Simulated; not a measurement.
# LaB6, PBE: a self-consistent calculation at fixed positions

Program: an electronic-structure code (development build), plane waves with its own PAW datasets. The cell matches entry 1000055 of the Crystallography Open Database, at 0.986 times its volume per atom.

## Input

Lengths are in Å, energies in eV and positions fractional. Keys for the starting density, mixing and convergence are left out.

```yaml
crystal:
  lattice:
    - [4.137442, 0.0, 0.0]
    - [0.0, 4.137442, 0.0]
    - [0.0, 0.0, 4.137442]
  atoms:
    - { symbol: La, position: [0.0, 0.0, 0.0] }
    - { symbol: B, position: [0.5, 0.5, 0.2021] }
    - { symbol: B, position: [0.5, 0.5, 0.7979] }
    - { symbol: B, position: [0.2021, 0.5, 0.5] }
    - { symbol: B, position: [0.7979, 0.5, 0.5] }
    - { symbol: B, position: [0.5, 0.2021, 0.5] }
    - { symbol: B, position: [0.5, 0.7979, 0.5] }
kpoints:
  mp_grid: { grid: [4, 4, 4], shift: [0.0, 0.0, 0.0] }
magnetization:
  spin_polarized: false
scf:
  occupations: { method: fermi_dirac }
  lower_state_search: "off"
hamiltonian:
  pseudopotentials: { kind: paw }
  xc: pbe
basis:
  ecutwfc: 420
```

## Result

- Free energy: -7189.4497 eV per cell, -1027.0642 eV per atom (its zero depends on the PAW datasets)
- Energy extrapolated to zero smearing: -7189.4224 eV per cell
- Valence electrons: 29
- k-points at the start of the run: 10
- Spin: not polarised

Electrons near each atom are the smooth valence density's integral over a sphere (radii in Å: La 1.40, B 1.15). The spheres may overlap, only waves up to 11 Å⁻¹ are summed, and the values aren't ionic charges.

| Atom | Electrons |
|---|---|
| La 1 | 8.21 |
| B 2 | 3.63 |
| B 3 | 3.63 |
| B 4 | 3.63 |
| B 5 | 3.63 |
| B 6 | 3.63 |
| B 7 | 3.63 |

Long-wave Fourier components of the smooth valence density, as its integral over the cell times exp(-iG·r), in electrons:

| h k l | d, Å | Re | Im |
|---|---|---|---|
| 0 0 1 | 4.137 | -0.78 | 0.00 |
| 0 1 0 | 4.137 | -0.78 | 0.00 |
| 1 0 0 | 4.137 | -0.78 | 0.00 |
| 0 1 1 | 2.926 | 4.91 | 0.00 |
| 0 1 -1 | 2.926 | 4.91 | 0.00 |
| 1 0 1 | 2.926 | 4.91 | 0.00 |
| 1 0 -1 | 2.926 | 4.91 | 0.00 |
| 1 1 0 | 2.926 | 4.91 | 0.00 |
| 1 -1 0 | 2.926 | 4.91 | 0.00 |
| 1 1 1 | 2.389 | 4.22 | 0.00 |
| 1 1 -1 | 2.389 | 4.22 | 0.00 |
| 1 -1 1 | 2.389 | 4.22 | 0.00 |
| 1 -1 -1 | 2.389 | 4.22 | 0.00 |
| 0 0 2 | 2.069 | 3.08 | 0.00 |

This state isn't known to be the ground state.
